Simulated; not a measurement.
# Zn2Se4O10, r2SCAN: a self-consistent calculation at fixed positions

Program: an electronic-structure code (development build), plane waves with its own PAW datasets. The cell is a known structure type with other elements put in, at an estimated volume. It was generated, and needn't be a real material.

## Input

Lengths are in Å, energies in eV and positions fractional. Keys for the starting density, mixing and convergence are left out.

```yaml
crystal:
  lattice:
    - [3.941411, 5.559924, 0.0]
    - [3.941411, -5.559924, 0.0]
    - [2.901446, 0.0, -5.153444]
  atoms:
    - { symbol: Zn, position: [0.58867, 0.41133, 0.75] }
    - { symbol: Zn, position: [0.41133, 0.58867, 0.25] }
    - { symbol: Se, position: [0.28494, 0.00388, 0.38141] }
    - { symbol: Se, position: [0.99612, 0.71506, 0.11859] }
    - { symbol: Se, position: [0.71506, 0.99612, 0.61859] }
    - { symbol: Se, position: [0.00388, 0.28494, 0.88141] }
    - { symbol: O, position: [0.4752, 0.9204, 0.2771] }
    - { symbol: O, position: [0.0796, 0.5248, 0.2229] }
    - { symbol: O, position: [0.5248, 0.0796, 0.7229] }
    - { symbol: O, position: [0.9204, 0.4752, 0.7771] }
    - { symbol: O, position: [0.4043, 0.2749, 0.1825] }
    - { symbol: O, position: [0.7251, 0.5957, 0.3175] }
    - { symbol: O, position: [0.5957, 0.7251, 0.8175] }
    - { symbol: O, position: [0.2749, 0.4043, 0.6825] }
    - { symbol: O, position: [0.0865, 0.9135, 0.25] }
    - { symbol: O, position: [0.9135, 0.0865, 0.75] }
kpoints:
  mp_grid: { grid: [3, 3, 4], shift: [0.5, 0.5, 0.0] }
magnetization:
  spin_polarized: false
scf:
  occupations: { method: gaussian, width: 0.2247 }
  lower_state_search: "off"
hamiltonian:
  pseudopotentials: { kind: paw }
  xc: r2scan
basis:
  ecutwfc: 500
```

## Result

- Free energy: -34238.5842 eV per cell, -2139.9115 eV per atom (its zero depends on the PAW datasets)
- Energy extrapolated to zero smearing: -34238.5842 eV per cell
- Valence electrons: 148
- k-points at the start of the run: 14
- Spin: not polarised

Electrons near each atom are the smooth valence density's integral over a sphere (radii in Å: Zn 1.40, Se 1.40, O 0.95). The spheres may overlap, only waves up to 11 Å⁻¹ are summed, and the values aren't ionic charges.

| Atom | Electrons |
|---|---|
| Zn 1 | 10.85 |
| Zn 2 | 10.85 |
| Se 3 | 17.09 |
| Se 4 | 17.09 |
| Se 5 | 17.09 |
| Se 6 | 17.09 |
| O 7 | 5.84 |
| O 8 | 5.84 |
| O 9 | 5.84 |
| O 10 | 5.84 |
| O 11 | 5.83 |
| O 12 | 5.83 |
| O 13 | 5.83 |
| O 14 | 5.83 |
| O 15 | 5.87 |
| O 16 | 5.87 |

Long-wave Fourier components of the smooth valence density, as its integral over the cell times exp(-iG·r), in electrons:

| h k l | d, Å | Re | Im |
|---|---|---|---|
| 1 0 0 | 5.844 | 1.21 | 0.00 |
| 0 1 0 | 5.844 | 1.21 | 0.00 |
| 1 -1 0 | 5.560 | -1.97 | 0.00 |
| 1 0 1 | 5.050 | -11.7 | 0.00 |
| 0 1 1 | 5.050 | 11.7 | 0.00 |
| 1 -1 -1 | 3.780 | 30.4 | 0.00 |
| 1 -1 1 | 3.780 | -30.4 | 0.00 |
| 1 1 0 | 3.434 | -7.05 | 0.00 |
| 2 -1 0 | 3.262 | -23.4 | 0.00 |
| 1 -2 0 | 3.262 | -23.4 | 0.00 |
| 0 1 -1 | 3.250 | -50.6 | 0.00 |
| 1 0 -1 | 3.250 | 50.6 | 0.00 |
| 2 0 1 | 3.173 | 49.8 | 0.00 |
| 0 2 1 | 3.173 | -49.8 | 0.00 |

This state isn't known to be the ground state.
